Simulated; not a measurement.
# Ir, PBE: a self-consistent calculation at fixed positions

Program: an electronic-structure code (development build), plane waves with its own PAW datasets. The cell is a known structure type with other elements put in, at an estimated volume. It was generated, and needn't be a real material.

## Input

Lengths are in Å, energies in eV and positions fractional. Keys for the starting density, mixing and convergence are left out.

```yaml
crystal:
  lattice:
    - [0.0, 1.937917, 1.937917]
    - [1.937917, 0.0, 1.937917]
    - [1.937917, 1.937917, 0.0]
  atoms:
    - { symbol: Ir, position: [0.0, 0.0, 0.0] }
kpoints:
  mp_grid: { grid: [8, 8, 8], shift: [0.0, 0.0, 0.0] }
magnetization:
  spin_polarized: false
scf:
  occupations: { method: methfessel_paxton, width: 0.0283 }
  lower_state_search: "off"
hamiltonian:
  pseudopotentials: { kind: paw }
  xc: pbe
basis:
  ecutwfc: 420
```

## Result

- Free energy: -11935.2365 eV per cell, -11935.2365 eV per atom (its zero depends on the PAW datasets)
- Energy extrapolated to zero smearing: -11935.2365 eV per cell
- Valence electrons: 17
- k-points at the start of the run: 29
- Spin: not polarised

Electrons near each atom are the smooth valence density's integral over a sphere (radii in Å: Ir 1.40). The spheres may overlap, only waves up to 11 Å⁻¹ are summed, and the values aren't ionic charges.

| Atom | Electrons |
|---|---|
| Ir 1 | 16.13 |

Long-wave Fourier components of the smooth valence density, as its integral over the cell times exp(-iG·r), in electrons:

| h k l | d, Å | Re | Im |
|---|---|---|---|
| 1 1 1 | 2.238 | 6.82 | 0.00 |
| 0 0 1 | 2.238 | 6.82 | 0.00 |
| 0 1 0 | 2.238 | 6.82 | 0.00 |
| 1 0 0 | 2.238 | 6.82 | 0.00 |
| 0 1 1 | 1.938 | 5.34 | 0.00 |
| 1 0 1 | 1.938 | 5.34 | 0.00 |
| 1 1 0 | 1.938 | 5.34 | 0.00 |
| 0 1 -1 | 1.370 | 2.16 | 0.00 |
| 1 0 -1 | 1.370 | 2.16 | 0.00 |
| 1 1 2 | 1.370 | 2.16 | 0.00 |
| 1 2 1 | 1.370 | 2.16 | 0.00 |
| 1 -1 0 | 1.370 | 2.16 | 0.00 |
| 2 1 1 | 1.370 | 2.16 | 0.00 |
| 0 1 2 | 1.169 | 1.08 | 0.00 |

This state isn't known to be the ground state.
